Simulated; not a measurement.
# YNb6Sn6, a composed functional: a self-consistent calculation at fixed positions

Program: an electronic-structure code (development build), plane waves with its own PAW datasets. The cell is strained, with displaced atoms. It was generated, and needn't be a real material.

## Input

Lengths are in Å, energies in eV and positions fractional. Keys for the starting density, mixing and convergence are left out.

```yaml
crystal:
  lattice:
    - [2.911908, 5.034506, -0.025059]
    - [-2.884542, 5.018706, -0.024006]
    - [-0.00174, -0.046805, 9.564332]
  atoms:
    - { symbol: "Y", position: [0.032755, 0.007029, 0.449921] }
    - { symbol: Nb, position: [0.508488, 0.469274, 0.248739] }
    - { symbol: Nb, position: [0.479508, 0.003375, 0.265737] }
    - { symbol: Nb, position: [0.994248, 0.540664, 0.260272] }
    - { symbol: Nb, position: [0.962872, 0.52782, 0.729685] }
    - { symbol: Nb, position: [0.548408, 0.964159, 0.739393] }
    - { symbol: Nb, position: [0.502873, 0.475556, 0.744135] }
    - { symbol: Sn, position: [0.008171, 0.023025, 0.163224] }
    - { symbol: Sn, position: [0.975498, 0.038278, 0.837777] }
    - { symbol: Sn, position: [0.633515, 0.672413, 0.016875] }
    - { symbol: Sn, position: [0.348034, 0.321961, 0.984171] }
    - { symbol: Sn, position: [0.651862, 0.667844, 0.515858] }
    - { symbol: Sn, position: [0.335377, 0.375859, 0.50403] }
kpoints:
  mp_grid: { grid: [4, 4, 2], shift: [0.5, 0.5, 0.0] }
magnetization:
  spin_polarized: false
scf:
  occupations: { method: fermi_dirac, width: 0.0727 }
  lower_state_search: "off"
hamiltonian:
  pseudopotentials: { kind: paw }
  xc: { exchange: rpbe, correlation: lyp }
basis:
  ecutwfc: 420
```

## Result

- Free energy: -67369.8937 eV per cell, -5182.2995 eV per atom (its zero depends on the PAW datasets)
- Energy extrapolated to zero smearing: -67369.8273 eV per cell
- Valence electrons: 173
- k-points at the start of the run: 16
- Spin: not polarised

Electrons near each atom are the smooth valence density's integral over a sphere (radii in Å: Y 1.40, Nb 1.40, Sn 1.40). The spheres may overlap, only waves up to 11 Å⁻¹ are summed, and the values aren't ionic charges.

| Atom | Electrons |
|---|---|
| Y 1 | 8.96 |
| Nb 2 | 11.48 |
| Nb 3 | 11.43 |
| Nb 4 | 11.38 |
| Nb 5 | 11.59 |
| Nb 6 | 11.59 |
| Nb 7 | 11.53 |
| Sn 8 | 12.48 |
| Sn 9 | 12.36 |
| Sn 10 | 12.39 |
| Sn 11 | 12.37 |
| Sn 12 | 12.70 |
| Sn 13 | 12.61 |

Long-wave Fourier components of the smooth valence density, as its integral over the cell times exp(-iG·r), in electrons:

| h k l | d, Å | Re | Im |
|---|---|---|---|
| 0 0 1 | 9.564 | -0.62 | -1.66 |
| 1 0 0 | 5.033 | -15.9 | 3.40 |
| 1 1 0 | 5.026 | -6.71 | -1.01 |
| 0 1 0 | 5.010 | -13.2 | -0.05 |
| 0 0 2 | 4.782 | -19.0 | 0.36 |
| 1 1 -1 | 4.467 | 7.48 | 1.85 |
| 1 0 -1 | 4.464 | 9.43 | 4.42 |
| 0 1 -1 | 4.446 | 7.54 | -0.56 |
| 1 0 1 | 4.445 | -4.42 | -1.61 |
| 1 1 1 | 4.431 | 3.55 | -4.23 |
| 0 1 1 | 4.429 | 7.49 | -7.73 |
| 1 1 -2 | 3.482 | 2.77 | -7.26 |
| 1 0 -2 | 3.476 | -13.0 | -11.0 |
| 0 1 -2 | 3.467 | -12.9 | -6.70 |

This state isn't known to be the ground state.
